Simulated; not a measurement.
# Al2N5Ti8, PBE: a self-consistent calculation at fixed positions

Program: an electronic-structure code (development build), plane waves with its own PAW datasets. The cell is a crystal's, with a point defect. It was generated, and needn't be a real material.

## Input

Lengths are in Å, energies in eV and positions fractional. Keys for the starting density, mixing and convergence are left out.

```yaml
crystal:
  lattice:
    - [1.618219, 2.680499, 0.032823]
    - [-1.401447, 2.555346, -0.016129]
    - [0.382915, 0.075392, 22.716562]
  atoms:
    - { symbol: Al, position: [0.306047, 0.36887, 0.250053] }
    - { symbol: Al, position: [0.645817, 0.667543, 0.749123] }
    - { symbol: "N", position: [0.01066, 0.968034, 0.000949] }
    - { symbol: "N", position: [0.996607, 0.007163, 0.501956] }
    - { symbol: Ti, position: [0.982003, 0.0055, 0.154816] }
    - { symbol: Ti, position: [0.017126, 0.009095, 0.649549] }
    - { symbol: Ti, position: [0.990024, 0.993073, 0.348418] }
    - { symbol: Ti, position: [0.987631, 0.020523, 0.845778] }
    - { symbol: Ti, position: [0.290146, 0.332872, 0.057072] }
    - { symbol: Ti, position: [0.65028, 0.681101, 0.554231] }
    - { symbol: Ti, position: [0.311193, 0.345215, 0.445602] }
    - { symbol: Ti, position: [0.681619, 0.698962, 0.948432] }
    - { symbol: "N", position: [0.655709, 0.682969, 0.108365] }
    - { symbol: "N", position: [0.630585, 0.700406, 0.39295] }
    - { symbol: "N", position: [0.333385, 0.303285, 0.897446] }
kpoints:
  mp_grid: { grid: [7, 7, 1], shift: [0.5, 0.0, 0.5] }
magnetization:
  spin_polarized: false
scf:
  occupations: { method: fermi_dirac }
  lower_state_search: "off"
hamiltonian:
  pseudopotentials: { kind: paw }
  xc: pbe
basis:
  ecutwfc: 420
```

## Result

- Free energy: -23010.5903 eV per cell, -1534.0394 eV per atom (its zero depends on the PAW datasets)
- Energy extrapolated to zero smearing: -23010.4741 eV per cell
- Valence electrons: 127
- k-points at the start of the run: 25
- Spin: not polarised

Electrons near each atom are the smooth valence density's integral over a sphere (radii in Å: Al 1.40, N 1.02, Ti 1.40). The spheres may overlap, only waves up to 11 Å⁻¹ are summed, and the values aren't ionic charges.

| Atom | Electrons |
|---|---|
| Al 1 | 2.20 |
| Al 2 | 2.16 |
| N 3 | 5.03 |
| N 4 | 5.00 |
| Ti 5 | 11.55 |
| Ti 6 | 10.90 |
| Ti 7 | 11.60 |
| Ti 8 | 11.33 |
| Ti 9 | 11.71 |
| Ti 10 | 11.34 |
| Ti 11 | 11.69 |
| Ti 12 | 11.80 |
| N 13 | 5.12 |
| N 14 | 5.13 |
| N 15 | 5.07 |

Long-wave Fourier components of the smooth valence density, as its integral over the cell times exp(-iG·r), in electrons:

| h k l | d, Å | Re | Im |
|---|---|---|---|
| 0 0 1 | 22.707 | 3.43 | -3.71 |
| 0 0 2 | 11.354 | 27.8 | 3.76 |
| 0 0 3 | 7.569 | -2.17 | -3.99 |
| 0 0 4 | 5.677 | -22.2 | 1.61 |
| 0 0 5 | 4.541 | -1.78 | 2.02 |
| 0 0 6 | 3.784 | 11.8 | -1.71 |
| 0 0 7 | 3.244 | -1.51 | 4.30 |
| 0 0 8 | 2.838 | -7.52 | -1.58 |
| 1 0 0 | 2.707 | 16.3 | 1.80 |
| 1 0 1 | 2.698 | -2.23 | -0.39 |
| 1 0 -1 | 2.678 | 3.59 | -1.43 |
| 1 0 2 | 2.652 | -10.5 | -2.44 |
| 1 0 -2 | 2.614 | -13.3 | 0.76 |
| 1 1 0 | 2.611 | 10.3 | -2.93 |

This state isn't known to be the ground state.
